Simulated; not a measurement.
# Cd6P4, a composed functional: a self-consistent calculation at fixed positions

Program: an electronic-structure code (development build), plane waves with its own PAW datasets. The cell is disordered. It was generated, and needn't be a real material.

## Input

Lengths are in Å, energies in eV and positions fractional. Keys for the starting density, mixing and convergence are left out.

```yaml
crystal:
  lattice:
    - [5.776819, -0.437044, -0.034882]
    - [0.507405, 6.006558, -0.222133]
    - [-0.234257, -0.657849, 6.913466]
  atoms:
    - { symbol: Cd, position: [0.490478, 0.189731, 0.505665] }
    - { symbol: Cd, position: [0.455411, 0.183519, 0.958534] }
    - { symbol: Cd, position: [0.466794, 0.674598, 0.381688] }
    - { symbol: Cd, position: [0.960161, 0.017375, 0.83366] }
    - { symbol: Cd, position: [0.273033, 0.592627, 0.774147] }
    - { symbol: Cd, position: [0.883901, 0.300501, 0.232681] }
    - { symbol: P, position: [0.944328, 0.705373, 0.489643] }
    - { symbol: P, position: [0.64608, 0.763599, 0.024357] }
    - { symbol: P, position: [0.072466, 0.73116, 0.138884] }
    - { symbol: P, position: [0.804016, 0.451719, 0.766593] }
kpoints:
  mp_grid: { grid: [3, 3, 3], shift: [0.0, 0.0, 0.0] }
magnetization:
  spin_polarized: false
scf:
  occupations: { method: fermi_dirac }
  lower_state_search: "off"
hamiltonian:
  pseudopotentials: { kind: paw }
  xc:
    exchange: { pbe: { weight: 1.0, kappa: 0.465, mu: 0.1889 } }
    correlation: lda
basis:
  ecutwfc: 420
```

## Result

- Free energy: -52702.2297 eV per cell, -5270.2230 eV per atom (its zero depends on the PAW datasets)
- Energy extrapolated to zero smearing: -52702.1425 eV per cell
- Valence electrons: 140
- k-points at the start of the run: 14
- Spin: not polarised

Electrons near each atom are the smooth valence density's integral over a sphere (radii in Å: Cd 1.40, P 1.39). The spheres may overlap, only waves up to 11 Å⁻¹ are summed, and the values aren't ionic charges.

| Atom | Electrons |
|---|---|
| Cd 1 | 18.66 |
| Cd 2 | 18.68 |
| Cd 3 | 18.68 |
| Cd 4 | 18.69 |
| Cd 5 | 18.71 |
| Cd 6 | 18.65 |
| P 7 | 4.22 |
| P 8 | 4.25 |
| P 9 | 4.21 |
| P 10 | 4.21 |

Long-wave Fourier components of the smooth valence density, as its integral over the cell times exp(-iG·r), in electrons:

| h k l | d, Å | Re | Im |
|---|---|---|---|
| 0 0 1 | 6.883 | 2.88 | 8.74 |
| 0 1 0 | 5.978 | -1.92 | -15.8 |
| 1 0 0 | 5.790 | -18.2 | -4.71 |
| 0 1 -1 | 4.845 | 16.9 | -19.5 |
| 1 0 -1 | 4.501 | 0.23 | -3.79 |
| 1 0 1 | 4.364 | 37.5 | 5.04 |
| 0 1 1 | 4.242 | 7.17 | 0.63 |
| 1 1 0 | 4.169 | 22.5 | 14.5 |
| 1 -1 0 | 4.149 | -9.63 | 6.74 |
| 1 1 -1 | 3.764 | 33.9 | -2.11 |
| 1 -1 1 | 3.669 | 9.24 | 12.2 |
| 1 -1 -1 | 3.448 | 1.01 | -17.1 |
| 0 0 2 | 3.441 | -5.11 | 32.5 |
| 1 1 1 | 3.396 | -33.3 | 12.3 |

This state isn't known to be the ground state.
